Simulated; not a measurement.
# Fe2B2O6, r2SCAN: a self-consistent calculation at fixed positions

Program: an electronic-structure code (development build), plane waves with its own PAW datasets. The cell is strained, with displaced atoms. It was generated, and needn't be a real material.

## Input

Lengths are in Å, energies in eV and positions fractional. Keys for the starting density, mixing and convergence are left out.

```yaml
crystal:
  lattice:
    - [4.585059, 0.063448, 0.0413]
    - [-2.237582, 3.994711, -0.016688]
    - [0.006483, -2.679512, 4.732361]
  atoms:
    - { symbol: Fe, position: [0.98182, 0.008582, 0.993287] }
    - { symbol: Fe, position: [0.521792, 0.015826, 0.503047] }
    - { symbol: B, position: [0.25898, 0.519345, 0.772321] }
    - { symbol: B, position: [0.756376, 0.492164, 0.260602] }
    - { symbol: O, position: [0.58191, 0.540688, 0.760721] }
    - { symbol: O, position: [0.275089, 0.741682, 0.719681] }
    - { symbol: O, position: [0.95054, 0.198152, 0.765526] }
    - { symbol: O, position: [0.43606, 0.501961, 0.273913] }
    - { symbol: O, position: [0.752301, 0.203101, 0.281909] }
    - { symbol: O, position: [0.043135, 0.793337, 0.217692] }
kpoints:
  mp_grid: { grid: [5, 5, 4], shift: [0.5, 0.0, 0.0] }
magnetization:
  spin_polarized: false
scf:
  occupations: { method: fermi_dirac }
  lower_state_search: "off"
hamiltonian:
  pseudopotentials: { kind: paw }
  xc: r2scan
basis:
  ecutwfc: 500
```

## Result

- Free energy: -12695.4721 eV per cell, -1269.5472 eV per atom (its zero depends on the PAW datasets)
- Energy extrapolated to zero smearing: -12695.3374 eV per cell
- Valence electrons: 74
- k-points at the start of the run: 51
- Spin: not polarised

Electrons near each atom are the smooth valence density's integral over a sphere (radii in Å: Fe 1.40, B 1.15, O 0.95). The spheres may overlap, only waves up to 11 Å⁻¹ are summed, and the values aren't ionic charges.

| Atom | Electrons |
|---|---|
| Fe 1 | 16.34 |
| Fe 2 | 16.18 |
| B 3 | 6.00 |
| B 4 | 4.46 |
| O 5 | 5.85 |
| O 6 | 6.12 |
| O 7 | 5.86 |
| O 8 | 5.79 |
| O 9 | 5.94 |
| O 10 | 5.77 |

Long-wave Fourier components of the smooth valence density, as the integral over the cell of the density times exp(-iG·r), in electrons:

| h k l | d, Å | Re | Im |
|---|---|---|---|
| 0 0 1 | 4.734 | -0.81 | 0.99 |
| 1 0 0 | 3.895 | -0.10 | 3.89 |
| 0 1 -1 | 3.871 | 2.17 | 1.79 |
| 1 -1 0 | 3.779 | -0.60 | 5.95 |
| 0 1 0 | 3.504 | 15.8 | -0.12 |
| 1 0 -1 | 3.481 | 20.8 | 0.20 |
| 1 -1 1 | 3.465 | 16.7 | 0.92 |
| 1 0 1 | 2.687 | 26.5 | -0.52 |
| 0 1 -2 | 2.661 | 22.2 | -1.59 |
| 1 -1 -1 | 2.618 | 28.8 | 0.01 |
| 0 0 2 | 2.367 | -3.29 | 1.67 |
| 1 1 -1 | 2.344 | 7.91 | -1.87 |
| 0 1 1 | 2.323 | -0.77 | 0.49 |
| 1 -1 2 | 2.320 | -2.99 | 2.10 |

This state isn't known to be the ground state. Spin polarisation was switched off, and a magnetic state may lie much lower.
